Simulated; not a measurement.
# Tm4Pb2Pd4, PBE: a self-consistent calculation at fixed positions

Program: an electronic-structure code (development build), plane waves with its own PAW datasets. The cell matches entry 1532879 of the Crystallography Open Database, at 0.975 times its volume per atom.

## Input

Lengths are in Å, energies in eV and positions fractional. Keys for the starting density, mixing and convergence are left out.

```yaml
crystal:
  lattice:
    - [7.637371, 0.0, 0.0]
    - [0.0, 7.637371, 0.0]
    - [0.0, 0.0, 3.559829]
  atoms:
    - { symbol: Tm, position: [0.1716, 0.6716, 0.5] }
    - { symbol: Tm, position: [0.3284, 0.1716, 0.5] }
    - { symbol: Tm, position: [0.8284, 0.3284, 0.5] }
    - { symbol: Tm, position: [0.6716, 0.8284, 0.5] }
    - { symbol: Pb, position: [0.0, 0.0, 0.0] }
    - { symbol: Pb, position: [0.5, 0.5, 0.0] }
    - { symbol: Pd, position: [0.3706, 0.8706, 0.0] }
    - { symbol: Pd, position: [0.1294, 0.3706, 0.0] }
    - { symbol: Pd, position: [0.6294, 0.1294, 0.0] }
    - { symbol: Pd, position: [0.8706, 0.6294, 0.0] }
kpoints:
  mp_grid: { grid: [3, 3, 5], shift: [0.5, 0.5, 0.5] }
magnetization:
  spin_polarized: false
scf:
  occupations: { method: fermi_dirac }
  lower_state_search: "off"
hamiltonian:
  pseudopotentials: { kind: paw }
  xc: pbe
basis:
  ecutwfc: 420
```

## Result

- Free energy: -103356.6589 eV per cell, -10335.6659 eV per atom (its zero depends on the PAW datasets)
- Energy extrapolated to zero smearing: -103355.8899 eV per cell
- Valence electrons: 192
- k-points at the start of the run: 9
- Spin: not polarised

Electrons near each atom are the smooth valence density's integral over a sphere (radii in Å: Tm 1.40, Pb 1.40, Pd 1.40). The spheres may overlap, only waves up to 11 Å⁻¹ are summed, and the values aren't ionic charges.

| Atom | Electrons |
|---|---|
| Tm 1 | 20.98 |
| Tm 2 | 20.98 |
| Tm 3 | 20.98 |
| Tm 4 | 20.98 |
| Pb 5 | 12.13 |
| Pb 6 | 12.13 |
| Pd 7 | 17.38 |
| Pd 8 | 17.38 |
| Pd 9 | 17.38 |
| Pd 10 | 17.38 |

Long-wave Fourier components of the smooth valence density, as its integral over the cell times exp(-iG·r), in electrons:

| h k l | d, Å | Re | Im |
|---|---|---|---|
| 1 1 0 | 5.400 | -24.9 | 0.00 |
| 1 -1 0 | 5.400 | -24.9 | 0.00 |
| 0 2 0 | 3.819 | -23.8 | 0.00 |
| 2 0 0 | 3.819 | -23.8 | 0.00 |
| 0 0 1 | 3.560 | 1.26 | 0.00 |
| 1 2 0 | 3.416 | -12.5 | 0.00 |
| 1 -2 0 | 3.416 | 12.5 | 0.00 |
| 2 1 0 | 3.416 | 12.5 | 0.00 |
| 2 -1 0 | 3.416 | -12.5 | 0.00 |
| 1 1 1 | 2.972 | 6.99 | 0.00 |
| 1 1 -1 | 2.972 | 6.99 | 0.00 |
| 1 -1 1 | 2.972 | 6.99 | 0.00 |
| 1 -1 -1 | 2.972 | 6.99 | 0.00 |
| 2 2 0 | 2.700 | 31.5 | 0.00 |

This state isn't known to be the ground state.
